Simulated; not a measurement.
# B2Na2P4K4, PBE: a self-consistent calculation at fixed positions

Program: an electronic-structure code (development build), plane waves with its own PAW datasets. The cell is strained, with displaced atoms. It was generated, and needn't be a real material.

## Input

Lengths are in Å, energies in eV and positions fractional. Keys for the starting density, mixing and convergence are left out.

```yaml
crystal:
  lattice:
    - [0.00175, 5.192841, -0.086707]
    - [6.125085, -2.594224, -0.129501]
    - [0.22411, 2.77614, -10.470222]
  atoms:
    - { symbol: B, position: [0.496662, 0.982971, 0.002262] }
    - { symbol: Na, position: [0.298643, 0.460696, 0.859178] }
    - { symbol: Na, position: [0.687694, 0.520871, 0.141272] }
    - { symbol: P, position: [0.448211, 0.290091, 0.369315] }
    - { symbol: P, position: [0.54393, 0.703396, 0.625568] }
    - { symbol: K, position: [0.010242, 0.837988, 0.820414] }
    - { symbol: K, position: [0.971898, 0.14174, 0.185829] }
    - { symbol: B, position: [0.487682, 0.492248, 0.493303] }
    - { symbol: P, position: [0.321577, 0.760679, 0.098876] }
    - { symbol: P, position: [0.65258, 0.247201, 0.919854] }
    - { symbol: K, position: [0.203196, 0.768506, 0.399563] }
    - { symbol: K, position: [0.812161, 0.253901, 0.588196] }
kpoints:
  mp_grid: { grid: [4, 3, 2], shift: [0.5, 0.5, 0.0] }
magnetization:
  spin_polarized: false
scf:
  occupations: { method: fermi_dirac }
  lower_state_search: "off"
hamiltonian:
  pseudopotentials: { kind: paw }
  xc: pbe
basis:
  ecutwfc: 420
```

## Result

- Free energy: -12462.7025 eV per cell, -1038.5585 eV per atom (its zero depends on the PAW datasets)
- Energy extrapolated to zero smearing: -12462.7025 eV per cell
- Valence electrons: 80
- k-points at the start of the run: 12
- Spin: not polarised

Electrons near each atom are the smooth valence density's integral over a sphere (radii in Å: B 1.15, Na 1.40, P 1.39, K 1.40). The spheres may overlap, only waves up to 11 Å⁻¹ are summed, and the values aren't ionic charges.

| Atom | Electrons |
|---|---|
| B 1 | 3.20 |
| Na 2 | 8.28 |
| Na 3 | 8.31 |
| P 4 | 4.63 |
| P 5 | 4.49 |
| K 6 | 7.81 |
| K 7 | 7.82 |
| B 8 | 2.78 |
| P 9 | 4.87 |
| P 10 | 4.67 |
| K 11 | 7.85 |
| K 12 | 7.83 |

Long-wave Fourier components of the smooth valence density, as its integral over the cell times exp(-iG·r), in electrons:

| h k l | d, Å | Re | Im |
|---|---|---|---|
| 0 0 1 | 10.412 | 5.31 | -1.39 |
| 0 1 0 | 6.121 | -8.51 | -0.37 |
| 0 1 1 | 5.395 | -2.19 | -1.12 |
| 0 0 2 | 5.206 | 0.44 | 0.49 |
| 0 1 -1 | 5.166 | 0.88 | 1.50 |
| 1 0 1 | 4.709 | 0.72 | 0.92 |
| 1 -1 1 | 4.671 | 1.05 | -0.08 |
| 1 -1 0 | 4.646 | -0.66 | -0.83 |
| 1 0 0 | 4.606 | -1.78 | -0.36 |
| 0 1 2 | 4.066 | -6.64 | -0.64 |
| 1 0 2 | 4.032 | 12.2 | 0.87 |
| 1 -1 2 | 3.959 | -4.53 | 0.66 |
| 1 -1 -1 | 3.915 | 11.0 | -1.24 |
| 0 1 -2 | 3.872 | 3.88 | -1.47 |

This state isn't known to be the ground state.
